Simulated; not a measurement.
# La2Sn4Si2Li, a composed functional: a self-consistent calculation at fixed positions

Program: an electronic-structure code (development build), plane waves with its own PAW datasets. The cell is a known structure type with other elements put in, at an estimated volume. It was generated, and needn't be a real material.

## Input

Lengths are in Å, energies in eV and positions fractional. Keys for the starting density, mixing and convergence are left out.

```yaml
crystal:
  lattice:
    - [4.400649, 0.0, 0.0]
    - [2.200325, -11.180146, 0.0]
    - [0.0, 0.0, -4.638608]
  atoms:
    - { symbol: La, position: [0.16537, 0.66926, 0.0] }
    - { symbol: La, position: [0.83463, 0.33074, 0.0] }
    - { symbol: Sn, position: [0.05651, 0.88698, 0.5] }
    - { symbol: Sn, position: [0.94349, 0.11302, 0.5] }
    - { symbol: Sn, position: [0.4433, 0.1134, 0.0] }
    - { symbol: Sn, position: [0.5567, 0.8866, 0.0] }
    - { symbol: Si, position: [0.28647, 0.42706, 0.5] }
    - { symbol: Si, position: [0.71353, 0.57294, 0.5] }
    - { symbol: Li, position: [0.0, 0.0, 0.0] }
kpoints:
  mp_grid: { grid: [4, 2, 4], shift: [0.0, 0.0, 0.0] }
magnetization:
  spin_polarized: false
scf:
  occupations: { method: fermi_dirac }
  lower_state_search: "off"
hamiltonian:
  pseudopotentials: { kind: paw }
  xc: { exchange: { slater: 0.73, pbe: 0.27 }, correlation: pbesol }
basis:
  ecutwfc: 420
```

## Result

- Free energy: -37138.9690 eV per cell, -4126.5521 eV per atom (its zero depends on the PAW datasets)
- Energy extrapolated to zero smearing: -37138.9101 eV per cell
- Valence electrons: 89
- k-points at the start of the run: 18
- Spin: not polarised

Electrons near each atom are the smooth valence density's integral over a sphere (radii in Å: La 1.40, Sn 1.40, Si 1.40, Li 1.40). The spheres may overlap, only waves up to 11 Å⁻¹ are summed, and the values aren't ionic charges.

| Atom | Electrons |
|---|---|
| La 1 | 8.14 |
| La 2 | 8.14 |
| Sn 3 | 12.42 |
| Sn 4 | 12.42 |
| Sn 5 | 12.46 |
| Sn 6 | 12.46 |
| Si 7 | 2.95 |
| Si 8 | 2.95 |
| Li 9 | 3.54 |

Long-wave Fourier components of the smooth valence density, as its integral over the cell times exp(-iG·r), in electrons:

| h k l | d, Å | Re | Im |
|---|---|---|---|
| 0 1 0 | 11.180 | 26.9 | 0.00 |
| 0 2 0 | 5.590 | 4.36 | 0.00 |
| 0 0 1 | 4.639 | 11.4 | 0.00 |
| 1 0 0 | 4.318 | 7.76 | 0.00 |
| 1 1 0 | 4.318 | 7.76 | 0.00 |
| 0 1 1 | 4.285 | -0.07 | 0.00 |
| 0 1 -1 | 4.285 | -0.07 | 0.00 |
| 1 2 0 | 3.789 | -6.48 | 0.00 |
| 1 -1 0 | 3.789 | -6.48 | 0.00 |
| 0 3 0 | 3.727 | -8.29 | 0.00 |
| 0 2 1 | 3.570 | -5.32 | 0.00 |
| 0 2 -1 | 3.570 | -5.32 | 0.00 |
| 1 0 1 | 3.160 | -25.1 | 0.00 |
| 1 0 -1 | 3.160 | -25.1 | 0.00 |

This state isn't known to be the ground state.
